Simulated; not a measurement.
# O4SmClBiAu, a composed functional: a self-consistent calculation at fixed positions

Program: an electronic-structure code (development build), plane waves with its own PAW datasets. The cell is a crystal's, with a point defect. It was generated, and needn't be a real material.

## Input

Lengths are in Å, energies in eV and positions fractional. Keys for the starting density, mixing and convergence are left out.

```yaml
crystal:
  lattice:
    - [3.744054, -0.046696, 0.085464]
    - [-0.046696, 3.748366, -0.079289]
    - [0.196774, -0.182558, 8.663341]
  atoms:
    - { symbol: O, position: [0.499487, 0.009525, 0.831581] }
    - { symbol: O, position: [0.005422, 0.508485, 0.841799] }
    - { symbol: O, position: [0.518176, 0.999858, 0.161893] }
    - { symbol: O, position: [0.02498, 0.528416, 0.160715] }
    - { symbol: Sm, position: [0.002853, 0.02598, 0.011276] }
    - { symbol: Cl, position: [0.984841, 0.999001, 0.497923] }
    - { symbol: Bi, position: [0.496478, 0.492867, 0.720666] }
    - { symbol: Au, position: [0.495466, 0.498568, 0.287144] }
kpoints:
  mp_grid: { grid: [5, 5, 2], shift: [0.0, 0.0, 0.0] }
magnetization:
  spin_polarized: false
scf:
  occupations: { method: fermi_dirac }
  lower_state_search: "off"
hamiltonian:
  pseudopotentials: { kind: paw }
  xc: { exchange: { slater: 0.83, rpw86: 0.17 }, correlation: lyp }
basis:
  ecutwfc: 420
```

## Result

- Free energy: -36163.0844 eV per cell, -4520.3855 eV per atom (its zero depends on the PAW datasets)
- Energy extrapolated to zero smearing: -36162.7299 eV per cell
- Valence electrons: 81
- k-points at the start of the run: 26
- Spin: not polarised

Electrons near each atom are the smooth valence density's integral over a sphere (radii in Å: O 0.95, Sm 1.40, Cl 1.28, Bi 1.40, Au 1.40). The spheres may overlap, only waves up to 11 Å⁻¹ are summed, and the values aren't ionic charges.

| Atom | Electrons |
|---|---|
| O 1 | 5.73 |
| O 2 | 5.72 |
| O 3 | 5.59 |
| O 4 | 5.58 |
| Sm 5 | 13.89 |
| Cl 6 | 6.09 |
| Bi 7 | 12.99 |
| Au 8 | 17.72 |

Long-wave Fourier components of the smooth valence density, as its integral over the cell times exp(-iG·r), in electrons:

| h k l | d, Å | Re | Im |
|---|---|---|---|
| 0 0 1 | 8.651 | 13.6 | -4.97 |
| 0 0 2 | 4.325 | -16.1 | 1.26 |
| 0 1 0 | 3.745 | -8.23 | -1.36 |
| 1 0 0 | 3.740 | -8.22 | -0.74 |
| 1 0 1 | 3.491 | 10.5 | 2.29 |
| 0 1 -1 | 3.490 | 9.05 | -4.25 |
| 0 1 1 | 3.386 | 10.7 | 2.15 |
| 1 0 -1 | 3.379 | 10.7 | -3.59 |
| 1 0 2 | 2.894 | 29.2 | -2.38 |
| 0 1 -2 | 2.891 | 27.4 | 2.42 |
| 0 0 3 | 2.884 | -1.25 | -0.02 |
| 0 1 2 | 2.775 | 27.1 | -4.67 |
| 1 0 -2 | 2.769 | 27.7 | 3.67 |
| 1 -1 0 | 2.678 | 11.4 | 1.45 |

This state isn't known to be the ground state.
